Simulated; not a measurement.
# S4Li2Nb2, LDA with spin-orbit coupling: a self-consistent calculation at fixed positions

Program: an electronic-structure code (development build), plane waves with its own PAW datasets. The cell is strained, with displaced atoms. It was generated, and needn't be a real material.

## Input

Lengths are in Å, energies in eV and positions fractional. Keys for the starting density, mixing and convergence are left out.

```yaml
crystal:
  lattice:
    - [1.698349, 2.965348, -0.00648]
    - [-1.708325, 2.971108, 0.006475]
    - [-0.050169, -1.0e-05, 13.069009]
  atoms:
    - { symbol: S, position: [0.197124, 0.444793, 0.149222] }
    - { symbol: S, position: [0.628754, 0.639872, 0.614321] }
    - { symbol: S, position: [0.320864, 0.333525, 0.376414] }
    - { symbol: S, position: [0.666671, 0.729973, 0.875563] }
    - { symbol: Li, position: [0.952329, 0.976908, 0.988913] }
    - { symbol: Li, position: [0.069023, 0.982896, 0.487946] }
    - { symbol: Nb, position: [0.988677, 0.976503, 0.253499], spin: 1, spin_axis: [-0.00384, 0.0, 0.99999] }
    - { symbol: Nb, position: [0.051529, 0.967892, 0.759521], spin: 1, spin_axis: [-0.00384, 0.0, 0.99999] }
kpoints:
  mp_grid: { grid: [6, 6, 2], shift: [0.5, 0.5, 0.5] }
magnetization:
  noncollinear: true
  spin_orbit: true
scf:
  occupations: { method: fermi_dirac }
hamiltonian:
  pseudopotentials: { kind: paw_fr }
  xc: lda
basis:
  ecutwfc: 420
```

## Result

- Free energy: -12777.1778 eV per cell, -1597.1472 eV per atom (its zero depends on the PAW datasets)
- Energy extrapolated to zero smearing: -12777.1650 eV per cell
- Valence electrons: 56
- k-points at the start of the run: 72
- Spin: spinor wavefunctions, with every site's spin moment under 0.01 μB

Electrons near each atom are the smooth valence density's integral over a sphere (radii in Å: S 1.32, Li 1.40, Nb 1.40). The spheres may overlap, only waves up to 11 Å⁻¹ are summed, and the values aren't ionic charges.

| Atom | Electrons |
|---|---|
| S 1 | 5.75 |
| S 2 | 5.28 |
| S 3 | 5.48 |
| S 4 | 5.58 |
| Li 5 | 2.90 |
| Li 6 | 3.04 |
| Nb 7 | 11.73 |
| Nb 8 | 11.31 |

Long-wave Fourier components of the smooth valence density, as the integral over the cell of the density times exp(-iG·r), in electrons:

| h k l | d, Å | Re | Im |
|---|---|---|---|
| 0 0 1 | 13.069 | -0.50 | -0.87 |
| 0 0 2 | 6.534 | -17.7 | 2.81 |
| 0 0 3 | 4.356 | -2.72 | 2.19 |
| 0 0 4 | 3.267 | 6.77 | -0.20 |
| 1 1 0 | 2.968 | 11.1 | 0.93 |
| 0 1 0 | 2.959 | 11.1 | 4.23 |
| 1 0 0 | 2.950 | 13.0 | -2.59 |
| 1 1 -1 | 2.894 | -8.68 | 1.09 |
| 1 1 1 | 2.894 | 6.74 | 2.46 |
| 0 1 1 | 2.890 | -4.73 | 2.93 |
| 1 0 -1 | 2.882 | 5.60 | 3.89 |
| 0 1 -1 | 2.882 | 6.06 | 0.10 |
| 1 0 1 | 2.874 | -1.66 | -0.72 |
| 1 1 -2 | 2.703 | -7.22 | -1.23 |

This state isn't known to be the ground state.
